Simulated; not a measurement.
# K2Se4Nb2, r2SCAN: a self-consistent calculation at fixed positions

Program: an electronic-structure code (development build), plane waves with its own PAW datasets. The cell matches entry 1538427 of the Crystallography Open Database, at 1.043 times its volume per atom.

## Input

Lengths are in Å, energies in eV and positions fractional. Keys for the starting density, mixing and convergence are left out.

```yaml
crystal:
  lattice:
    - [3.529492, 0.0, 0.0]
    - [-1.764746, 3.056631, 0.0]
    - [0.0, 0.0, 17.28234]
  atoms:
    - { symbol: K, position: [0.0, 0.0, 0.0] }
    - { symbol: K, position: [0.0, 0.0, 0.5] }
    - { symbol: Se, position: [0.3333, 0.6667, 0.152] }
    - { symbol: Se, position: [0.6666, 0.3333, 0.652] }
    - { symbol: Se, position: [0.3333, 0.6667, 0.348] }
    - { symbol: Se, position: [0.6667, 0.3334, 0.848] }
    - { symbol: Nb, position: [0.0, 0.0, 0.25] }
    - { symbol: Nb, position: [0.0, 0.0, 0.75] }
kpoints:
  mp_grid: { grid: [6, 6, 1], shift: [0.0, 0.0, 0.5] }
magnetization:
  spin_polarized: false
scf:
  occupations: { method: fermi_dirac, width: 0.0156 }
  lower_state_search: "off"
hamiltonian:
  pseudopotentials: { kind: paw }
  xc: r2scan
basis:
  ecutwfc: 500
```

## Result

- Free energy: -34133.8670 eV per cell, -4266.7334 eV per atom (its zero depends on the PAW datasets)
- Energy extrapolated to zero smearing: -34133.8670 eV per cell
- Valence electrons: 108
- k-points at the start of the run: 13
- Spin: not polarised

Electrons near each atom are the smooth valence density's integral over a sphere (radii in Å: K 1.40, Se 1.40, Nb 1.40). The spheres may overlap, only waves up to 11 Å⁻¹ are summed, and the values aren't ionic charges.

| Atom | Electrons |
|---|---|
| K 1 | 7.88 |
| K 2 | 7.88 |
| Se 3 | 15.20 |
| Se 4 | 15.20 |
| Se 5 | 15.20 |
| Se 6 | 15.20 |
| Nb 7 | 11.26 |
| Nb 8 | 11.26 |

Long-wave Fourier components of the smooth valence density, as its integral over the cell times exp(-iG·r), in electrons:

| h k l | d, Å | Re | Im |
|---|---|---|---|
| 0 0 2 | 8.641 | -27.8 | 0.00 |
| 0 0 4 | 4.321 | -9.97 | 0.00 |
| 0 1 0 | 3.057 | 1.91 | 0.00 |
| 1 0 0 | 3.057 | 1.91 | 0.00 |
| 1 -1 0 | 3.057 | 1.90 | -0.01 |
| 0 1 1 | 3.010 | 30.9 | 0.00 |
| 0 1 -1 | 3.010 | -30.9 | 0.01 |
| 1 0 1 | 3.010 | -30.9 | 0.00 |
| 1 0 -1 | 3.010 | 30.9 | 0.01 |
| 1 -1 1 | 3.010 | 30.9 | 0.01 |
| 1 -1 -1 | 3.010 | -30.9 | -0.01 |
| 0 1 2 | 2.882 | 3.97 | -0.01 |
| 0 1 -2 | 2.882 | 3.97 | 0.00 |
| 1 0 2 | 2.882 | 3.97 | 0.01 |

This state isn't known to be the ground state.
